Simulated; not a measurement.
# SbNaF6, r2SCAN: a self-consistent calculation at fixed positions

Program: an electronic-structure code (development build), plane waves with its own PAW datasets. The cell is strained, with displaced atoms. It was generated, and needn't be a real material.

## Input

Lengths are in Å, energies in eV and positions fractional. Keys for the starting density, mixing and convergence are left out.

```yaml
crystal:
  lattice:
    - [0.073617, 4.257005, 4.252936]
    - [4.285493, 0.036549, 4.290004]
    - [4.264718, 4.273298, 0.057324]
  atoms:
    - { symbol: Sb, position: [0.009301, 0.997912, 0.990974] }
    - { symbol: Na, position: [0.507086, 0.497648, 0.498172] }
    - { symbol: F, position: [0.803702, 0.213963, 0.219496] }
    - { symbol: F, position: [0.219215, 0.787106, 0.233568] }
    - { symbol: F, position: [0.215436, 0.783808, 0.773333] }
    - { symbol: F, position: [0.768023, 0.216761, 0.797783] }
    - { symbol: F, position: [0.20909, 0.230762, 0.791443] }
    - { symbol: F, position: [0.753625, 0.784046, 0.240097] }
kpoints:
  mp_grid: { grid: [4, 4, 4], shift: [0.5, 0.0, 0.5] }
magnetization:
  spin_polarized: false
scf:
  occupations: { method: fermi_dirac }
  lower_state_search: "off"
hamiltonian:
  pseudopotentials: { kind: paw }
  xc: r2scan
basis:
  ecutwfc: 500
```

## Result

- Free energy: -12850.2498 eV per cell, -1606.2812 eV per atom (its zero depends on the PAW datasets)
- Energy extrapolated to zero smearing: -12850.2498 eV per cell
- Valence electrons: 66
- k-points at the start of the run: 32
- Spin: not polarised

Electrons near each atom are the smooth valence density's integral over a sphere (radii in Å: Sb 1.40, Na 1.40, F 0.96). The spheres may overlap, only waves up to 11 Å⁻¹ are summed, and the values aren't ionic charges.

| Atom | Electrons |
|---|---|
| Sb 1 | 14.40 |
| Na 2 | 8.24 |
| F 3 | 6.79 |
| F 4 | 6.76 |
| F 5 | 6.80 |
| F 6 | 6.80 |
| F 7 | 6.80 |
| F 8 | 6.74 |

Long-wave Fourier components of the smooth valence density, as its integral over the cell times exp(-iG·r), in electrons:

| h k l | d, Å | Re | Im |
|---|---|---|---|
| 1 1 1 | 4.963 | 8.79 | 0.01 |
| 0 1 0 | 4.907 | 11.5 | -0.08 |
| 0 0 1 | 4.875 | 10.5 | 0.03 |
| 1 0 0 | 4.850 | 11.0 | -0.16 |
| 1 0 1 | 4.247 | 31.3 | 0.18 |
| 1 1 0 | 4.242 | 31.0 | -1.87 |
| 0 1 1 | 4.237 | 31.3 | -2.65 |
| 1 2 1 | 3.032 | 5.35 | 0.31 |
| 1 1 2 | 3.018 | 5.35 | 0.99 |
| 2 1 1 | 3.008 | 4.97 | -2.43 |
| 0 1 -1 | 2.994 | 5.84 | -1.95 |
| 1 -1 0 | 2.981 | 6.21 | 0.89 |
| 1 0 -1 | 2.965 | 5.90 | -1.29 |
| 1 2 2 | 2.582 | -0.78 | 0.10 |

This state isn't known to be the ground state.
